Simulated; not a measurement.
# Sr2MoMgBr6, HSE06: a self-consistent calculation at fixed positions

Program: an electronic-structure code (development build), plane waves with its own PAW datasets. The cell is a known structure type with other elements put in, at an estimated volume. It was generated, and needn't be a real material.

## Input

Lengths are in Å, energies in eV and positions fractional. Keys for the starting density, mixing and convergence are left out.

```yaml
crystal:
  lattice:
    - [0.00047, 7.075389, 0.0]
    - [7.076076, 0.0, 0.0]
    - [3.535839, 3.536881, -5.033231]
  atoms:
    - { symbol: Sr, position: [0.2477, 0.7505, 0.5028] }
    - { symbol: Sr, position: [0.7523, 0.2495, 0.4972] }
    - { symbol: Mo, position: [0.0, 0.0, 0.0] }
    - { symbol: Mg, position: [0.5, 0.5, 0.0] }
    - { symbol: Br, position: [0.25133, 0.23293, 0.51034] }
    - { symbol: Br, position: [0.74867, 0.76707, 0.48966] }
    - { symbol: Br, position: [0.20984, 0.26875, 0.009] }
    - { symbol: Br, position: [0.79016, 0.73125, 0.991] }
    - { symbol: Br, position: [0.27428, 0.78411, 0.98446] }
    - { symbol: Br, position: [0.72572, 0.21589, 0.01554] }
kpoints:
  mp_grid: { grid: [2, 2, 2], shift: [0, 0, 0] }
magnetization:
  spin_polarized: false
scf:
  occupations: { method: fermi_dirac }
hamiltonian:
  pseudopotentials: { kind: paw }
  xc: hse06
basis:
  ecutwfc: 420
```

## Result

The hybrid ran on the mesh above. Its free energy and density were then corrected to a 3×3×4 mesh, by adding the change that a PBE run showed between the two meshes.

- Free energy: -30694.9358 eV per cell, -3069.4936 eV per atom (its zero depends on the PAW datasets)
- Valence electrons: 86
- k-points at the start of the run: 8
- Spin: not polarised

Electrons near each atom are the smooth valence density's integral over a sphere (radii in Å: Sr 1.40, Mo 1.40, Mg 1.40, Br 1.40). The spheres may overlap, only waves up to 11 Å⁻¹ are summed, and the values aren't ionic charges.

| Atom | Electrons |
|---|---|
| Sr 1 | 7.88 |
| Sr 2 | 7.88 |
| Mo 3 | 13.21 |
| Mg 4 | 9.06 |
| Br 5 | 6.28 |
| Br 6 | 6.28 |
| Br 7 | 6.29 |
| Br 8 | 6.29 |
| Br 9 | 6.29 |
| Br 10 | 6.29 |

Long-wave Fourier components of the smooth valence density, as its integral over the cell times exp(-iG·r), in electrons:

| h k l | d, Å | Re | Im |
|---|---|---|---|
| 0 1 0 | 5.790 | 5.45 | 0.00 |
| 1 0 0 | 5.789 | 4.35 | 0.00 |
| 1 0 1 | 5.788 | 5.58 | 0.00 |
| 0 1 1 | 5.788 | 1.66 | 0.00 |
| 0 0 1 | 5.033 | 16.0 | 0.00 |
| 1 1 1 | 5.003 | 15.6 | 0.00 |
| 1 -1 0 | 5.003 | 15.2 | 0.00 |
| 1 1 0 | 3.549 | 19.5 | 0.00 |
| 1 -1 1 | 3.549 | 19.8 | 0.00 |
| 1 -1 -1 | 3.548 | 19.3 | 0.00 |
| 1 1 2 | 3.548 | 19.9 | 0.00 |
| 0 2 1 | 3.538 | 20.6 | 0.00 |
| 2 0 1 | 3.538 | 20.8 | 0.00 |
| 0 1 -1 | 3.032 | 1.50 | 0.00 |

This state isn't known to be the ground state.
